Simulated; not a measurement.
# Cd6Zr2, a composed functional: a self-consistent calculation at fixed positions

Program: an electronic-structure code (development build), plane waves with its own PAW datasets. The cell is strained, with displaced atoms. It was generated, and needn't be a real material.

## Input

Lengths are in Å, energies in eV and positions fractional. Keys for the starting density, mixing and convergence are left out.

```yaml
crystal:
  lattice:
    - [4.283175, -0.014427, -0.030816]
    - [-0.044489, 4.337146, 4.253076]
    - [-0.015635, -4.463142, 4.382235]
  atoms:
    - { symbol: Cd, position: [0.988416, 0.491186, 0.001014] }
    - { symbol: Cd, position: [0.007972, 0.995323, 0.489783] }
    - { symbol: Cd, position: [0.492218, 0.257207, 0.247711] }
    - { symbol: Cd, position: [0.493055, 0.736505, 0.741733] }
    - { symbol: Cd, position: [0.510739, 0.750345, 0.237544] }
    - { symbol: Cd, position: [0.481628, 0.253477, 0.744257] }
    - { symbol: Zr, position: [0.992449, 0.99636, 0.99264] }
    - { symbol: Zr, position: [0.975778, 0.500129, 0.500167] }
kpoints:
  mp_grid: { grid: [4, 3, 3], shift: [0.0, 0.5, 0.0] }
magnetization:
  spin_polarized: false
scf:
  occupations: { method: fermi_dirac, width: 0.1068 }
  lower_state_search: "off"
hamiltonian:
  pseudopotentials: { kind: paw }
  xc: { exchange: rpbe, correlation: none }
basis:
  ecutwfc: 420
```

## Result

- Free energy: -57423.9664 eV per cell, -7177.9958 eV per atom (its zero depends on the PAW datasets)
- Energy extrapolated to zero smearing: -57423.8410 eV per cell
- Valence electrons: 144
- k-points at the start of the run: 19
- Spin: not polarised

Electrons near each atom are the smooth valence density's integral over a sphere (radii in Å: Cd 1.40, Zr 1.40). The spheres may overlap, only waves up to 11 Å⁻¹ are summed, and the values aren't ionic charges.

| Atom | Electrons |
|---|---|
| Cd 1 | 18.91 |
| Cd 2 | 18.89 |
| Cd 3 | 18.91 |
| Cd 4 | 18.92 |
| Cd 5 | 18.91 |
| Cd 6 | 18.91 |
| Zr 7 | 9.97 |
| Zr 8 | 10.01 |

Long-wave Fourier components of the smooth valence density, as its integral over the cell times exp(-iG·r), in electrons:

| h k l | d, Å | Re | Im |
|---|---|---|---|
| 0 0 1 | 6.254 | 0.10 | -0.77 |
| 0 1 0 | 6.073 | -2.66 | -0.27 |
| 0 1 -1 | 4.399 | -15.9 | 1.19 |
| 0 1 1 | 4.316 | -15.8 | -2.01 |
| 1 0 0 | 4.283 | -16.0 | -0.26 |
| 1 0 -1 | 3.542 | -2.58 | 1.92 |
| 1 -1 0 | 3.525 | 5.04 | -2.18 |
| 1 0 1 | 3.525 | 2.57 | 0.58 |
| 1 1 0 | 3.476 | -0.40 | -2.66 |
| 0 0 2 | 3.127 | -15.3 | -2.85 |
| 1 -1 1 | 3.079 | -15.6 | 2.31 |
| 1 -1 -1 | 3.062 | -15.2 | 2.82 |
| 1 1 -1 | 3.058 | -15.4 | -1.74 |
| 0 2 0 | 3.037 | -15.2 | 2.15 |

This state isn't known to be the ground state.
